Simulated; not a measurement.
# W2S4Rb2, r2SCAN with spin-orbit coupling: a self-consistent calculation at fixed positions

Program: an electronic-structure code (development build), plane waves with its own PAW datasets. The cell is a known structure type with other elements put in, at an estimated volume. It was generated, and needn't be a real material.

## Input

Lengths are in Å, energies in eV and positions fractional. Keys for the starting density, mixing and convergence are left out.

```yaml
crystal:
  lattice:
    - [2.057296, 3.563345, 0.0]
    - [6.171886, -3.563345, 0.0]
    - [-2.057295, 1.187782, 7.320572]
  atoms:
    - { symbol: W, position: [0.0, 0.5, 0.5], spin: 1, spin_axis: [-0.26731, 0.15433, 0.95117] }
    - { symbol: W, position: [0.5, 0.0, 0.5], spin: -1, spin_axis: [-0.26731, 0.15433, 0.95117] }
    - { symbol: S, position: [0.0, 0.2337, 0.7011] }
    - { symbol: S, position: [0.5, 0.7337, 0.7011] }
    - { symbol: S, position: [0.0, 0.7663, 0.2989] }
    - { symbol: S, position: [0.5, 0.2663, 0.2989] }
    - { symbol: Rb, position: [0.0, 0.0, 0.0] }
    - { symbol: Rb, position: [0.5, 0.5, 0.0] }
kpoints:
  mp_grid: { grid: [5, 3, 3], shift: [0.5, 0.0, 0.0] }
magnetization:
  noncollinear: true
  spin_orbit: true
scf:
  occupations: { method: fermi_dirac }
hamiltonian:
  pseudopotentials: { kind: paw_fr }
  xc: r2scan
basis:
  ecutwfc: 500
```

## Result

- Free energy: -30919.1146 eV per cell, -3864.8893 eV per atom (its zero depends on the PAW datasets)
- Energy extrapolated to zero smearing: -30919.1144 eV per cell
- Valence electrons: 70
- k-points at the start of the run: 23
- Spin: spinor wavefunctions
- Total spin moment of the cell: about (0.0, 0.0, 0.0) μB

Electrons near each atom are the smooth valence density's integral over a sphere (radii in Å: W 1.40, S 1.32, Rb 1.40). The spheres may overlap, only waves up to 11 Å⁻¹ are summed, and the values aren't ionic charges. The spin moments are the program's own, under a smooth weight round each atom that overlaps its neighbours', so an atom can show some of a neighbour's spin and they needn't add up to the total.

| Atom | Electrons | Spin moment (x, y, z), μB |
|---|---|---|
| W 1 | 11.80 | -0.48, 0.28, 1.71 |
| W 2 | 11.80 | 0.48, -0.28, -1.71 |
| S 3 | 5.26 | 0.00, 0.00, 0.00 |
| S 4 | 5.26 | 0.00, 0.00, 0.00 |
| S 5 | 5.26 | 0.00, 0.00, 0.00 |
| S 6 | 5.26 | 0.00, 0.00, 0.00 |
| Rb 7 | 7.49 | 0.00, 0.00, 0.00 |
| Rb 8 | 7.49 | 0.00, 0.00, 0.00 |

Long-wave Fourier components of the smooth valence density, as its integral over the cell times exp(-iG·r), in electrons:

| h k l | d, Å | Re | Im |
|---|---|---|---|
| 0 0 1 | 7.321 | -15.8 | 0.00 |
| 0 0 2 | 3.660 | 16.2 | 0.00 |
| 1 -1 0 | 3.517 | -5.58 | 0.00 |
| 1 1 0 | 3.517 | -5.58 | 0.00 |
| 0 2 -1 | 3.517 | -5.61 | 0.00 |
| 1 -1 1 | 3.389 | 13.5 | 0.00 |
| 1 1 -1 | 3.389 | 13.5 | 0.00 |
| 0 2 0 | 3.389 | 13.5 | 0.00 |
| 1 -1 -1 | 2.989 | 32.4 | 0.00 |
| 1 1 1 | 2.989 | 32.4 | 0.00 |
| 0 2 -2 | 2.989 | 32.4 | 0.00 |
| 1 -1 2 | 2.767 | -1.41 | 0.00 |
| 1 1 -2 | 2.767 | -1.41 | 0.00 |
| 0 2 1 | 2.767 | -1.48 | 0.00 |

This state isn't known to be the ground state.
